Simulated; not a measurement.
# OsPt2, r2SCAN: a self-consistent calculation at fixed positions

Program: an electronic-structure code (development build), plane waves with its own PAW datasets. The cell is a known structure type with other elements put in, at an estimated volume. It was generated, and needn't be a real material.

## Input

Lengths are in Å, energies in eV and positions fractional. Keys for the starting density, mixing and convergence are left out.

```yaml
crystal:
  lattice:
    - [1.51269766, 2.62006897, 0.0]
    - [-1.51269766, 2.62006897, 0.0]
    - [0.0, 0.0, 4.8660401]
  atoms:
    - { symbol: Os, position: [0.0, 0.0, 0.0] }
    - { symbol: Pt, position: [0.3333, 0.3334, 0.25] }
    - { symbol: Pt, position: [0.6667, 0.6666, 0.75] }
kpoints:
  mp_grid: { grid: [7, 7, 4], shift: [0.0, 0.0, 0.5] }
magnetization:
  spin_polarized: false
scf:
  occupations: { method: fermi_dirac, width: 0.0857 }
  lower_state_search: "off"
hamiltonian:
  pseudopotentials: { kind: paw }
  xc: r2scan
basis:
  ecutwfc: 500
```

## Result

- Free energy: -36457.1206 eV per cell, -12152.3735 eV per atom (its zero depends on the PAW datasets)
- Energy extrapolated to zero smearing: -36457.0905 eV per cell
- Valence electrons: 52
- k-points at the start of the run: 56
- Spin: not polarised

Electrons near each atom are the smooth valence density's integral over a sphere (radii in Å: Os 1.40, Pt 1.40). The spheres may overlap, only waves up to 11 Å⁻¹ are summed, and the values aren't ionic charges.

| Atom | Electrons |
|---|---|
| Os 1 | 18.14 |
| Pt 2 | 18.61 |
| Pt 3 | 18.61 |

Long-wave Fourier components of the smooth valence density, as its integral over the cell times exp(-iG·r), in electrons:

| h k l | d, Å | Re | Im |
|---|---|---|---|
| 0 0 1 | 4.866 | 12.8 | 0.00 |
| 0 1 0 | 2.620 | -1.59 | 0.00 |
| 1 0 0 | 2.620 | -1.58 | 0.00 |
| 1 1 0 | 2.620 | -1.58 | 0.00 |
| 0 0 2 | 2.433 | -10.1 | 0.00 |
| 0 1 1 | 2.307 | -7.44 | 0.00 |
| 0 1 -1 | 2.307 | 20.5 | 0.00 |
| 1 0 1 | 2.307 | -7.44 | 0.00 |
| 1 0 -1 | 2.307 | 20.5 | 0.00 |
| 1 1 1 | 2.307 | 20.5 | 0.00 |
| 1 1 -1 | 2.307 | -7.44 | 0.00 |
| 0 1 2 | 1.783 | 9.10 | 0.00 |
| 0 1 -2 | 1.783 | 9.35 | 0.00 |
| 1 0 2 | 1.783 | 9.09 | 0.00 |

This state isn't known to be the ground state.
